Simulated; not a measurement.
# CH4, BLYP: a self-consistent calculation at fixed positions

Program: an electronic-structure code (development build), plane waves with its own PAW datasets. The system is an isolated atom, molecule or cluster in a periodic box.

## Input

Lengths are in Å, energies in eV and positions fractional. Keys for the starting density, mixing and convergence are left out.

```yaml
crystal:
  lattice:
    - [12.324389, 0.0, 0.0]
    - [0.0, 12.376978, 0.0]
    - [0.0, 0.0, 12.310525]
  atoms:
    - { symbol: C, position: [0.484468274, 0.505349258, 0.514664554] }
    - { symbol: H, position: [0.562697697, 0.484952451, 0.550572212] }
    - { symbol: H, position: [0.505824423, 0.533616131, 0.437794808] }
    - { symbol: H, position: [0.442217332, 0.564555767, 0.562205192] }
    - { symbol: H, position: [0.437302303, 0.435444233, 0.509603072] }
kpoints:
  mp_grid: { grid: [1, 1, 1], shift: [0.0, 0.0, 0.0] }
magnetization:
  spin_polarized: false
scf:
  occupations: { method: fermi_dirac }
  lower_state_search: "off"
hamiltonian:
  pseudopotentials: { kind: paw }
  xc: blyp
total_charge: -1
basis:
  ecutwfc: 420
```

## Result

- Free energy: -317.7323 eV per cell, -63.5465 eV per atom (its zero depends on the PAW datasets)
- Energy extrapolated to zero smearing: -317.6624 eV per cell
- Valence electrons: 9
- k-points at the start of the run: 1
- Spin: not polarised

Electrons near each atom are the smooth valence density's integral over a sphere (radii in Å: C 1.06, H 0.66). The spheres may overlap, only waves up to 11 Å⁻¹ are summed, and the values aren't ionic charges.

| Atom | Electrons |
|---|---|
| C 1 | 4.71 |
| H 2 | 0.88 |
| H 3 | 0.94 |
| H 4 | 0.89 |
| H 5 | 0.93 |

Long-wave Fourier components of the smooth valence density, as its integral over the cell times exp(-iG·r), in electrons:

| h k l | d, Å | Re | Im |
|---|---|---|---|
| 0 1 0 | 12.377 | -7.63 | 0.24 |
| 1 0 0 | 12.324 | -7.57 | -0.70 |
| 0 0 1 | 12.310 | -7.61 | 0.74 |
| 1 1 0 | 8.733 | 7.28 | 0.31 |
| 1 -1 0 | 8.733 | 7.19 | 0.85 |
| 0 1 1 | 8.728 | 7.22 | -0.84 |
| 0 1 -1 | 8.728 | 7.28 | 0.51 |
| 1 0 1 | 8.710 | 7.30 | 0.04 |
| 1 0 -1 | 8.710 | 7.07 | 1.31 |
| 1 1 1 | 7.123 | -6.82 | 0.28 |
| 1 1 -1 | 7.123 | -6.75 | -1.06 |
| 1 -1 1 | 7.123 | -6.84 | -0.26 |
| 1 -1 -1 | 7.123 | -6.68 | -1.34 |
| 0 2 0 | 6.189 | 6.49 | -0.44 |

This state isn't known to be the ground state.
